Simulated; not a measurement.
# Lu2Na6O8, PBE: a self-consistent calculation at fixed positions

Program: an electronic-structure code (development build), plane waves with its own PAW datasets. The cell is a known structure type with other elements put in, at an estimated volume. It was generated, and needn't be a real material.

## Input

Lengths are in Å, energies in eV and positions fractional. Keys for the starting density, mixing and convergence are left out.

```yaml
crystal:
  lattice:
    - [0.0, 4.79809, 3.312429]
    - [0.0, -4.79809, 3.312429]
    - [6.624947, 0.0, -3.312429]
  atoms:
    - { symbol: Lu, position: [0.1315, 0.1315, 0.263] }
    - { symbol: Lu, position: [0.8685, 0.8685, 0.737] }
    - { symbol: Na, position: [0.614, 0.614, 0.228] }
    - { symbol: Na, position: [0.386, 0.386, 0.772] }
    - { symbol: Na, position: [0.5, 0.0, 0.0] }
    - { symbol: Na, position: [0.0, 0.5, 0.0] }
    - { symbol: Na, position: [0.75, 0.25, 0.5] }
    - { symbol: Na, position: [0.25, 0.75, 0.5] }
    - { symbol: O, position: [0.75, 0.75, 0.0] }
    - { symbol: O, position: [0.25, 0.25, 0.0] }
    - { symbol: O, position: [0.5, 0.5, 0.5] }
    - { symbol: O, position: [0.0, 0.0, 0.5] }
    - { symbol: O, position: [0.3869, 0.9157, 0.3026] }
    - { symbol: O, position: [0.6131, 0.0843, 0.6974] }
    - { symbol: O, position: [0.9157, 0.3869, 0.3026] }
    - { symbol: O, position: [0.0843, 0.6131, 0.6974] }
kpoints:
  mp_grid: { grid: [4, 4, 3], shift: [0.5, 0.5, 0.0] }
magnetization:
  spin_polarized: false
scf:
  occupations: { method: fermi_dirac }
  lower_state_search: "off"
hamiltonian:
  pseudopotentials: { kind: paw }
  xc: pbe
basis:
  ecutwfc: 420
```

## Result

- Free energy: -42928.8516 eV per cell, -2683.0532 eV per atom (its zero depends on the PAW datasets)
- Energy extrapolated to zero smearing: -42928.5385 eV per cell
- Valence electrons: 152
- k-points at the start of the run: 16
- Spin: not polarised

Electrons near each atom are the smooth valence density's integral over a sphere (radii in Å: Lu 1.40, Na 1.40, O 0.95). The spheres may overlap, only waves up to 11 Å⁻¹ are summed, and the values aren't ionic charges.

| Atom | Electrons |
|---|---|
| Lu 1 | 22.94 |
| Lu 2 | 22.94 |
| Na 3 | 8.49 |
| Na 4 | 8.49 |
| Na 5 | 8.36 |
| Na 6 | 8.36 |
| Na 7 | 8.94 |
| Na 8 | 8.94 |
| O 9 | 5.58 |
| O 10 | 5.58 |
| O 11 | 5.56 |
| O 12 | 5.57 |
| O 13 | 5.50 |
| O 14 | 5.50 |
| O 15 | 5.50 |
| O 16 | 5.50 |

Long-wave Fourier components of the smooth valence density, as its integral over the cell times exp(-iG·r), in electrons:

| h k l | d, Å | Re | Im |
|---|---|---|---|
| 0 0 1 | 6.625 | -9.01 | 0.00 |
| 0 1 0 | 5.042 | 18.1 | 0.00 |
| 0 1 -1 | 5.042 | 18.1 | 0.00 |
| 1 0 0 | 5.042 | 18.1 | 0.00 |
| 1 0 -1 | 5.042 | 18.1 | 0.00 |
| 1 -1 0 | 4.798 | 26.8 | 0.00 |
| 1 -1 1 | 3.886 | 5.63 | 0.00 |
| 1 -1 -1 | 3.886 | 5.63 | 0.00 |
| 0 1 1 | 3.432 | -23.0 | 0.00 |
| 0 1 -2 | 3.432 | -23.0 | 0.00 |
| 1 0 1 | 3.432 | -23.0 | 0.00 |
| 1 0 -2 | 3.432 | -23.0 | 0.00 |
| 0 0 2 | 3.312 | -17.3 | 0.00 |
| 1 1 -1 | 3.312 | 22.1 | 0.00 |

This state isn't known to be the ground state.
